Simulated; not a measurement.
# Y2Li2F8, PBE: a self-consistent calculation at fixed positions

Program: an electronic-structure code (development build), plane waves with its own PAW datasets. The cell is a slab in vacuum. It was generated, and needn't be a real material.

## Input

Lengths are in Å, energies in eV and positions fractional. Keys for the starting density, mixing and convergence are left out.

```yaml
crystal:
  lattice:
    - [6.385959, 0.0, 0.0]
    - [-2.015061, -4.634846, 0.0]
    - [0.0, 0.0, 18.0550056]
  atoms:
    - { symbol: "Y", position: [0.096573, 0.53375, 0.59618677] }
    - { symbol: "Y", position: [0.309145, 0.689626, 0.40381324] }
    - { symbol: Li, position: [0.903608, 0.943027, 0.47004458] }
    - { symbol: Li, position: [0.459349, 0.21696, 0.5380631] }
    - { symbol: F, position: [0.948838, 0.685139, 0.4093499] }
    - { symbol: F, position: [0.518243, 0.405647, 0.43248666] }
    - { symbol: F, position: [0.081009, 0.307237, 0.49454585] }
    - { symbol: F, position: [0.722797, 0.188301, 0.57988891] }
    - { symbol: F, position: [0.414108, 0.507482, 0.595487] }
    - { symbol: F, position: [0.872188, 0.763964, 0.56016304] }
    - { symbol: F, position: [0.274798, 0.830299, 0.5072857] }
    - { symbol: F, position: [0.667698, 0.009966, 0.4181013] }
kpoints:
  mp_grid: { grid: [3, 4, 1], shift: [0.5, 0.0, 0.0] }
magnetization:
  spin_polarized: false
scf:
  occupations: { method: fermi_dirac }
hamiltonian:
  pseudopotentials: { kind: paw }
  xc: pbe
basis:
  ecutwfc: 420
efield:
  axis: 3
  dipole_correction: true
```

## Result

- Free energy: -14588.8892 eV per cell, -1215.7408 eV per atom (its zero depends on the PAW datasets)
- Energy extrapolated to zero smearing: -14588.8892 eV per cell
- Valence electrons: 84
- k-points at the start of the run: 7
- Spin: not polarised

Electrons near each atom are the smooth valence density's integral over a sphere (radii in Å: Y 1.40, Li 1.40, F 0.96). The spheres may overlap, only waves up to 11 Å⁻¹ are summed, and the values aren't ionic charges.

| Atom | Electrons |
|---|---|
| Y 1 | 8.96 |
| Y 2 | 8.83 |
| Li 3 | 4.32 |
| Li 4 | 3.44 |
| F 5 | 6.68 |
| F 6 | 6.65 |
| F 7 | 6.74 |
| F 8 | 6.67 |
| F 9 | 6.71 |
| F 10 | 6.69 |
| F 11 | 6.79 |
| F 12 | 6.68 |

Long-wave Fourier components of the smooth valence density, as the integral over the cell of the density times exp(-iG·r), in electrons:

| h k l | d, Å | Re | Im |
|---|---|---|---|
| 0 0 1 | 18.055 | -74.1 | 0.01 |
| 0 0 2 | 9.027 | 48.3 | -0.02 |
| 0 0 3 | 6.018 | -16.3 | 0.06 |
| 1 0 0 | 5.856 | 2.31 | -4.24 |
| 1 0 1 | 5.571 | -2.24 | 6.85 |
| 1 0 -1 | 5.571 | -2.79 | 0.84 |
| 1 0 2 | 4.913 | 2.82 | -8.31 |
| 1 0 -2 | 4.913 | 3.44 | 2.01 |
| 1 -1 0 | 4.646 | -9.99 | 5.98 |
| 0 1 0 | 4.635 | -11.6 | 9.27 |
| 0 0 4 | 4.514 | -10.8 | -0.23 |
| 1 -1 1 | 4.499 | 6.50 | -4.35 |
| 1 -1 -1 | 4.499 | 9.90 | -5.21 |
| 0 1 1 | 4.489 | 13.9 | -11.8 |

This state isn't known to be the ground state.
